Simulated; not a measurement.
# O8Co4KSr, PBE: a self-consistent calculation at fixed positions

Program: an electronic-structure code (development build), plane waves with its own PAW datasets. The cell is a known structure type with other elements put in, at an estimated volume. It was generated, and needn't be a real material.

## Input

Lengths are in Å, energies in eV and positions fractional. Keys for the starting density, mixing and convergence are left out.

```yaml
crystal:
  lattice:
    - [5.400592, 0.0, 0.0]
    - [-2.700296, 4.677051, 0.0]
    - [0.0, 0.0, 8.027558]
  atoms:
    - { symbol: O, position: [0.3333, 0.6667, 0.0] }
    - { symbol: O, position: [0.6667, 0.3333, 0.0] }
    - { symbol: O, position: [0.346, 0.0, 0.28] }
    - { symbol: O, position: [0.0, 0.346, 0.28] }
    - { symbol: O, position: [0.654, 0.654, 0.28] }
    - { symbol: O, position: [0.0, 0.654, 0.72] }
    - { symbol: O, position: [0.654, 0.0, 0.72] }
    - { symbol: O, position: [0.346, 0.346, 0.72] }
    - { symbol: Co, position: [0.3333, 0.6667, 0.225] }
    - { symbol: Co, position: [0.3333, 0.6667, 0.775] }
    - { symbol: Co, position: [0.6667, 0.3333, 0.775] }
    - { symbol: Co, position: [0.6667, 0.3333, 0.225] }
    - { symbol: K, position: [0.0, 0.0, 0.0] }
    - { symbol: Sr, position: [0.0, 0.0, 0.5] }
kpoints:
  mp_grid: { grid: [4, 4, 3], shift: [0.0, 0.0, 0.0] }
magnetization:
  spin_polarized: false
scf:
  occupations: { method: fermi_dirac, width: 0.0292 }
  lower_state_search: "off"
hamiltonian:
  pseudopotentials: { kind: paw }
  xc: pbe
basis:
  ecutwfc: 420
```

## Result

- Free energy: -30122.9864 eV per cell, -2151.6419 eV per atom (its zero depends on the PAW datasets)
- Energy extrapolated to zero smearing: -30122.9604 eV per cell
- Valence electrons: 135
- k-points at the start of the run: 17
- Spin: not polarised

Electrons near each atom are the smooth valence density's integral over a sphere (radii in Å: O 0.95, Co 1.39, K 1.40, Sr 1.40). The spheres may overlap, only waves up to 11 Å⁻¹ are summed, and the values aren't ionic charges.

| Atom | Electrons |
|---|---|
| O 1 | 5.60 |
| O 2 | 5.60 |
| O 3 | 5.66 |
| O 4 | 5.66 |
| O 5 | 5.65 |
| O 6 | 5.66 |
| O 7 | 5.66 |
| O 8 | 5.65 |
| Co 9 | 17.83 |
| Co 10 | 17.83 |
| Co 11 | 17.83 |
| Co 12 | 17.83 |
| K 13 | 7.84 |
| Sr 14 | 8.00 |

Long-wave Fourier components of the smooth valence density, as its integral over the cell times exp(-iG·r), in electrons:

| h k l | d, Å | Re | Im |
|---|---|---|---|
| 0 0 1 | 8.028 | 14.6 | 0.00 |
| 0 1 0 | 4.677 | -22.4 | 0.00 |
| 1 0 0 | 4.677 | -22.4 | 0.00 |
| 1 -1 0 | 4.677 | -22.4 | 0.00 |
| 1 0 1 | 4.041 | -9.16 | 0.00 |
| 1 0 -1 | 4.041 | -9.16 | 0.00 |
| 0 1 1 | 4.041 | -9.16 | 0.00 |
| 0 1 -1 | 4.041 | -9.16 | 0.00 |
| 1 -1 1 | 4.041 | -9.17 | 0.00 |
| 1 -1 -1 | 4.041 | -9.17 | 0.00 |
| 0 0 2 | 4.014 | -59.2 | 0.00 |
| 0 1 2 | 3.046 | 30.2 | 0.00 |
| 0 1 -2 | 3.046 | 30.2 | 0.00 |
| 1 0 2 | 3.046 | 30.2 | 0.00 |

This state isn't known to be the ground state.
